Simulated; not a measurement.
# Ge2Al2Nd, PBE: a self-consistent calculation at fixed positions

Program: an electronic-structure code (development build), plane waves with its own PAW datasets. The cell is strained, with displaced atoms. It was generated, and needn't be a real material.

## Input

Lengths are in Å, energies in eV and positions fractional. Keys for the starting density, mixing and convergence are left out.

```yaml
crystal:
  lattice:
    - [2.196325, 3.815696, 0.003011]
    - [-2.19813, 3.816738, 0.002353]
    - [0.001054, 0.004956, 7.053788]
  atoms:
    - { symbol: Ge, position: [0.340509, 0.352108, 0.258459] }
    - { symbol: Ge, position: [0.640546, 0.681035, 0.743565] }
    - { symbol: Al, position: [0.314859, 0.294689, 0.652732] }
    - { symbol: Al, position: [0.69335, 0.650177, 0.358794] }
    - { symbol: Nd, position: [0.967883, 0.038675, 0.993107] }
kpoints:
  mp_grid: { grid: [5, 5, 3], shift: [0.5, 0.5, 0.5] }
magnetization:
  spin_polarized: false
scf:
  occupations: { method: fermi_dirac }
  lower_state_search: "off"
hamiltonian:
  pseudopotentials: { kind: paw }
  xc: pbe
basis:
  ecutwfc: 420
```

## Result

- Free energy: -16996.2063 eV per cell, -3399.2413 eV per atom (its zero depends on the PAW datasets)
- Energy extrapolated to zero smearing: -16995.8680 eV per cell
- Valence electrons: 48
- k-points at the start of the run: 38
- Spin: not polarised

Electrons near each atom are the smooth valence density's integral over a sphere (radii in Å: Ge 1.40, Al 1.40, Nd 1.40). The spheres may overlap, only waves up to 11 Å⁻¹ are summed, and the values aren't ionic charges.

| Atom | Electrons |
|---|---|
| Ge 1 | 13.04 |
| Ge 2 | 13.11 |
| Al 3 | 1.97 |
| Al 4 | 1.95 |
| Nd 5 | 11.54 |

Long-wave Fourier components of the smooth valence density, as its integral over the cell times exp(-iG·r), in electrons:

| h k l | d, Å | Re | Im |
|---|---|---|---|
| 0 0 1 | 7.054 | 7.98 | 0.63 |
| 1 1 0 | 3.816 | -1.60 | -0.16 |
| 0 1 0 | 3.809 | -3.87 | -1.02 |
| 1 0 0 | 3.808 | -5.38 | 0.95 |
| 0 0 2 | 3.527 | -13.7 | 1.00 |
| 1 1 1 | 3.358 | 26.5 | -1.01 |
| 1 1 -1 | 3.354 | -9.80 | 0.34 |
| 0 1 1 | 3.352 | -8.46 | 0.60 |
| 1 0 1 | 3.352 | -7.52 | 0.87 |
| 0 1 -1 | 3.351 | 24.5 | -4.06 |
| 1 0 -1 | 3.349 | 23.7 | 2.30 |
| 1 1 2 | 2.592 | 11.1 | 0.00 |
| 1 0 2 | 2.589 | 16.5 | 2.10 |
| 0 1 2 | 2.588 | 15.4 | -2.08 |

This state isn't known to be the ground state.
